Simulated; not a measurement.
# Ba2Ti2N4, r2SCAN +U with spin-orbit coupling: a self-consistent calculation at fixed positions

Program: an electronic-structure code (development build), plane waves with its own PAW datasets. The cell is a known structure type with other elements put in, then strained and with its atoms displaced. It was generated, and needn't be a real material.

## Input

Lengths are in Å, energies in eV and positions fractional. Keys for the starting density, mixing and convergence are left out.

```yaml
crystal:
  lattice:
    - [4.279574, -0.00523, 0.002498]
    - [-0.004801, 3.936996, -0.001461]
    - [0.004786, -0.003049, 8.212736]
  atoms:
    - { symbol: Ba, position: [0.060207, 0.977434, 0.838877] }
    - { symbol: Ba, position: [0.584777, 0.453647, 0.142825] }
    - { symbol: Ti, position: [0.090581, 0.98409, 0.420137], spin: 1, spin_axis: [0.00058, -0.00037, 1.0] }
    - { symbol: Ti, position: [0.592073, 0.492825, 0.603933], spin: 1, spin_axis: [0.00058, -0.00037, 1.0] }
    - { symbol: "N", position: [0.597888, 0.027125, 0.475004] }
    - { symbol: "N", position: [0.079336, 0.514066, 0.527787] }
    - { symbol: "N", position: [0.10275, 0.016606, 0.146034] }
    - { symbol: "N", position: [0.605366, 0.513505, 0.833295] }
kpoints:
  mp_grid: { grid: [4, 5, 3], shift: [0.0, 0.5, 0.5] }
magnetization:
  noncollinear: true
  spin_orbit: true
scf:
  occupations: { method: methfessel_paxton, width: 0.0615 }
hamiltonian:
  pseudopotentials: { kind: paw_fr }
  xc: r2scan
  hubbard:
    projectors: all-electron-ortho-atomic
    sites: [{ species: Ti, l: d, u: 3.16, j: 0.63 }]
basis:
  ecutwfc: 500
```

## Result

- Free energy: -18453.6356 eV per cell, -2306.7044 eV per atom (its zero depends on the PAW datasets)
- Energy extrapolated to zero smearing: -18453.6356 eV per cell
- Valence electrons: 64
- k-points at the start of the run: 60
- Spin: spinor wavefunctions, with every site's spin moment under 0.01 μB

Electrons near each atom are the smooth valence density's integral over a sphere (radii in Å: Ba 1.40, Ti 1.40, N 1.02). The spheres may overlap, only waves up to 11 Å⁻¹ are summed, and the values aren't ionic charges.

| Atom | Electrons |
|---|---|
| Ba 1 | 7.47 |
| Ba 2 | 7.44 |
| Ti 3 | 10.86 |
| Ti 4 | 11.17 |
| N 5 | 4.82 |
| N 6 | 4.85 |
| N 7 | 4.69 |
| N 8 | 4.86 |

Eigenvalues of the Hubbard occupation matrices (spin and orbital together):

- Ti 3 3d: 0.14 0.14 0.19 0.19 0.23 0.23 0.30 0.30 0.33 0.33
- Ti 4 3d: 0.11 0.11 0.23 0.23 0.26 0.26 0.29 0.29 0.32 0.32

Long-wave Fourier components of the smooth valence density, as its integral over the cell times exp(-iG·r), in electrons:

| h k l | d, Å | Re | Im |
|---|---|---|---|
| 0 0 1 | 8.213 | -12.7 | 2.34 |
| 1 0 0 | 4.280 | 0.73 | 1.35 |
| 0 0 2 | 4.106 | 8.01 | -2.15 |
| 0 1 0 | 3.937 | 0.04 | -0.70 |
| 1 0 1 | 3.797 | -5.65 | -4.56 |
| 1 0 -1 | 3.793 | 4.29 | 5.05 |
| 0 1 -1 | 3.551 | 1.28 | 8.88 |
| 0 1 1 | 3.549 | -2.25 | -10.2 |
| 1 0 2 | 2.965 | 6.41 | 8.27 |
| 1 0 -2 | 2.961 | -2.88 | -10.4 |
| 1 -1 0 | 2.901 | 15.7 | -13.2 |
| 1 1 0 | 2.894 | 18.2 | -8.59 |
| 0 1 -2 | 2.843 | 4.40 | -14.1 |
| 0 1 2 | 2.841 | -0.38 | 14.1 |

This state isn't known to be the ground state.
